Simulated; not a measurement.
# EuCuGa3, PBEsol: a self-consistent calculation at fixed positions

Program: an electronic-structure code (development build), plane waves with its own PAW datasets. The cell is strained, with displaced atoms. It was generated, and needn't be a real material.

## Input

Lengths are in Å, energies in eV and positions fractional. Keys for the starting density, mixing and convergence are left out.

```yaml
crystal:
  lattice:
    - [-0.010339, 4.141806, 0.01878]
    - [4.119018, -0.010339, -0.047291]
    - [2.11369, 2.042164, -5.14807]
  atoms:
    - { symbol: Eu, position: [0.130697, 0.111381, 0.762244] }
    - { symbol: Cu, position: [0.497038, 0.505116, 0.987644] }
    - { symbol: Ga, position: [0.882523, 0.381983, 0.234798] }
    - { symbol: Ga, position: [0.389859, 0.890442, 0.233696] }
    - { symbol: Ga, position: [0.746228, 0.720682, 0.473427] }
kpoints:
  mp_grid: { grid: [5, 5, 4], shift: [0.0, 0.5, 0.0] }
magnetization:
  spin_polarized: false
scf:
  occupations: { method: fermi_dirac, width: 0.0282 }
  lower_state_search: "off"
hamiltonian:
  pseudopotentials: { kind: paw }
  xc: pbesol
basis:
  ecutwfc: 420
```

## Result

- Free energy: -26477.6289 eV per cell, -5295.5258 eV per atom (its zero depends on the PAW datasets)
- Energy extrapolated to zero smearing: -26477.5447 eV per cell
- Valence electrons: 75
- k-points at the start of the run: 51
- Spin: not polarised

Electrons near each atom are the smooth valence density's integral over a sphere (radii in Å: Eu 1.40, Cu 1.40, Ga 1.40). The spheres may overlap, only waves up to 11 Å⁻¹ are summed, and the values aren't ionic charges.

| Atom | Electrons |
|---|---|
| Eu 1 | 14.77 |
| Cu 2 | 18.82 |
| Ga 3 | 12.39 |
| Ga 4 | 12.38 |
| Ga 5 | 12.47 |

Long-wave Fourier components of the smooth valence density, as its integral over the cell times exp(-iG·r), in electrons:

| h k l | d, Å | Re | Im |
|---|---|---|---|
| 0 0 1 | 5.133 | 9.34 | -9.41 |
| 1 0 0 | 3.853 | -8.67 | 1.81 |
| 0 1 1 | 3.853 | -4.65 | -2.43 |
| 1 0 1 | 3.829 | -4.64 | -4.10 |
| 0 1 0 | 3.792 | -8.67 | 2.73 |
| 1 -1 0 | 2.927 | 14.5 | -1.85 |
| 1 1 1 | 2.913 | 14.0 | 4.71 |
| 0 1 2 | 2.662 | -23.7 | 12.3 |
| 1 0 -1 | 2.650 | -21.0 | -14.1 |
| 1 0 2 | 2.626 | -20.9 | 12.3 |
| 0 1 -1 | 2.603 | -17.7 | -13.4 |
| 1 -1 -1 | 2.568 | 3.59 | -22.4 |
| 0 0 2 | 2.566 | -3.17 | 2.80 |
| 1 1 2 | 2.544 | 6.10 | 22.1 |

This state isn't known to be the ground state.
